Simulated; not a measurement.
# V3I6Be2Li2P2, a composed functional: a self-consistent calculation at fixed positions

Program: an electronic-structure code (development build), plane waves with its own PAW datasets. The cell is a stack of two films. It was generated, and needn't be a real material.

## Input

Lengths are in Å, energies in eV and positions fractional. Keys for the starting density, mixing and convergence are left out.

```yaml
crystal:
  lattice:
    - [6.344931, -0.103258, -0.060294]
    - [0.061856, -3.861861, 0.008347]
    - [-0.149365, -0.034516, 15.850747]
  atoms:
    - { symbol: V, position: [0.274897, 0.023548, 0.202981] }
    - { symbol: V, position: [0.270911, 0.55125, 0.455699] }
    - { symbol: V, position: [0.24143, 0.077272, 0.702772] }
    - { symbol: I, position: [0.523309, 0.524061, 0.119976] }
    - { symbol: I, position: [0.462937, 0.015825, 0.368894] }
    - { symbol: I, position: [0.48889, 0.538831, 0.629098] }
    - { symbol: I, position: [0.014532, 0.04659, 0.03931] }
    - { symbol: I, position: [0.020933, 0.540923, 0.28975] }
    - { symbol: I, position: [0.983267, 0.02093, 0.529918] }
    - { symbol: Be, position: [0.532333, 0.240393, 0.94541] }
    - { symbol: Be, position: [0.526232, 0.777097, 0.836676] }
    - { symbol: Li, position: [0.914912, 0.784211, 0.924541] }
    - { symbol: Li, position: [0.245469, 0.277264, 0.849157] }
    - { symbol: P, position: [0.353616, 0.768022, 0.929782] }
    - { symbol: P, position: [0.811041, 0.291628, 0.835969] }
kpoints:
  mp_grid: { grid: [3, 5, 2], shift: [0.0, 0.5, 0.0] }
magnetization:
  spin_polarized: false
scf:
  occupations: { method: fermi_dirac }
  lower_state_search: "off"
hamiltonian:
  pseudopotentials: { kind: paw }
  xc:
    exchange: { pbe: { weight: 1.0, kappa: 0.855, mu: 0.219 } }
    correlation: pbesol
basis:
  ecutwfc: 420
```

## Result

- Free energy: -56002.2779 eV per cell, -3733.4852 eV per atom (its zero depends on the PAW datasets)
- Energy extrapolated to zero smearing: -56001.8753 eV per cell
- Valence electrons: 161
- k-points at the start of the run: 16
- Spin: not polarised

Electrons near each atom are the smooth valence density's integral over a sphere (radii in Å: V 1.40, I 1.40, Be 1.31, Li 1.40, P 1.39). The spheres may overlap, only waves up to 11 Å⁻¹ are summed, and the values aren't ionic charges.

| Atom | Electrons |
|---|---|
| V 1 | 11.76 |
| V 2 | 11.86 |
| V 3 | 11.71 |
| I 4 | 15.09 |
| I 5 | 15.18 |
| I 6 | 15.10 |
| I 7 | 15.18 |
| I 8 | 15.10 |
| I 9 | 15.09 |
| Be 10 | 1.70 |
| Be 11 | 2.02 |
| Li 12 | 3.27 |
| Li 13 | 3.03 |
| P 14 | 4.80 |
| P 15 | 4.25 |

Long-wave Fourier components of the smooth valence density, as its integral over the cell times exp(-iG·r), in electrons:

| h k l | d, Å | Re | Im |
|---|---|---|---|
| 0 0 1 | 15.848 | -13.2 | -19.9 |
| 0 0 2 | 7.924 | 5.73 | -13.7 |
| 1 0 0 | 6.342 | -3.79 | -38.4 |
| 1 0 -1 | 5.927 | 11.1 | 15.1 |
| 1 0 1 | 5.849 | -1.58 | 9.25 |
| 0 0 3 | 5.283 | 7.96 | -2.21 |
| 1 0 -2 | 4.998 | 13.4 | 0.86 |
| 1 0 2 | 4.906 | 11.3 | 17.1 |
| 1 0 -3 | 4.098 | 3.61 | -17.2 |
| 1 0 3 | 4.021 | -8.06 | 13.3 |
| 0 0 4 | 3.962 | -7.55 | -3.08 |
| 0 1 0 | 3.860 | 9.07 | -1.14 |
| 0 1 1 | 3.755 | 8.59 | -0.33 |
| 0 1 -1 | 3.747 | -2.88 | -5.74 |

This state isn't known to be the ground state.
